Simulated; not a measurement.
# Dy4N4, PBE: a self-consistent calculation at fixed positions

Program: an electronic-structure code (development build), plane waves with its own PAW datasets. The cell is strained, with displaced atoms. It was generated, and needn't be a real material.

## Input

Lengths are in Å, energies in eV and positions fractional. Keys for the starting density, mixing and convergence are left out.

```yaml
crystal:
  lattice:
    - [-2.496968, -0.029519, 2.519858]
    - [2.454181, -4.932114, 2.536109]
    - [2.544639, 4.963534, 2.508492]
  atoms:
    - { symbol: Dy, position: [0.980196, 0.022726, 0.010389] }
    - { symbol: Dy, position: [0.039808, 0.5067, 0.468937] }
    - { symbol: Dy, position: [0.506028, 0.001716, 0.470527] }
    - { symbol: Dy, position: [0.473523, 0.516471, 0.989542] }
    - { symbol: "N", position: [0.977024, 0.224664, 0.725352] }
    - { symbol: "N", position: [0.002798, 0.747889, 0.241341] }
    - { symbol: "N", position: [0.507548, 0.241524, 0.267897] }
    - { symbol: "N", position: [0.494155, 0.72087, 0.706556] }
kpoints:
  mp_grid: { grid: [5, 3, 3], shift: [0.5, 0.5, 0.5] }
magnetization:
  spin_polarized: false
scf:
  occupations: { method: fermi_dirac }
  lower_state_search: "off"
hamiltonian:
  pseudopotentials: { kind: paw }
  xc: pbe
basis:
  ecutwfc: 420
```

## Result

- Free energy: -43953.1455 eV per cell, -5494.1432 eV per atom (its zero depends on the PAW datasets)
- Energy extrapolated to zero smearing: -43951.8006 eV per cell
- Valence electrons: 100
- k-points at the start of the run: 23
- Spin: not polarised

Electrons near each atom are the smooth valence density's integral over a sphere (radii in Å: Dy 1.40, N 1.02). The spheres may overlap, only waves up to 11 Å⁻¹ are summed, and the values aren't ionic charges.

| Atom | Electrons |
|---|---|
| Dy 1 | 17.94 |
| Dy 2 | 18.05 |
| Dy 3 | 18.06 |
| Dy 4 | 17.92 |
| N 5 | 4.67 |
| N 6 | 4.79 |
| N 7 | 4.82 |
| N 8 | 4.70 |

Long-wave Fourier components of the smooth valence density, as its integral over the cell times exp(-iG·r), in electrons:

| h k l | d, Å | Re | Im |
|---|---|---|---|
| 0 0 1 | 5.794 | -1.75 | -6.68 |
| 0 1 0 | 5.745 | 0.01 | -0.14 |
| 0 1 -1 | 4.947 | -0.05 | 1.34 |
| 0 1 1 | 3.551 | -0.03 | -2.70 |
| 1 0 0 | 3.547 | -0.37 | -3.00 |
| 1 1 0 | 3.042 | 2.40 | 5.16 |
| 1 0 -1 | 3.028 | 2.06 | 3.70 |
| 1 0 1 | 3.022 | 0.94 | 0.36 |
| 0 1 -2 | 3.002 | -1.46 | 3.47 |
| 1 -1 0 | 2.995 | -0.52 | 9.61 |
| 0 2 -1 | 2.981 | -0.21 | -0.12 |
| 1 1 -1 | 2.906 | 34.2 | -8.66 |
| 0 0 2 | 2.897 | 34.6 | 6.77 |
| 0 2 0 | 2.872 | 35.2 | -10.0 |

This state isn't known to be the ground state.
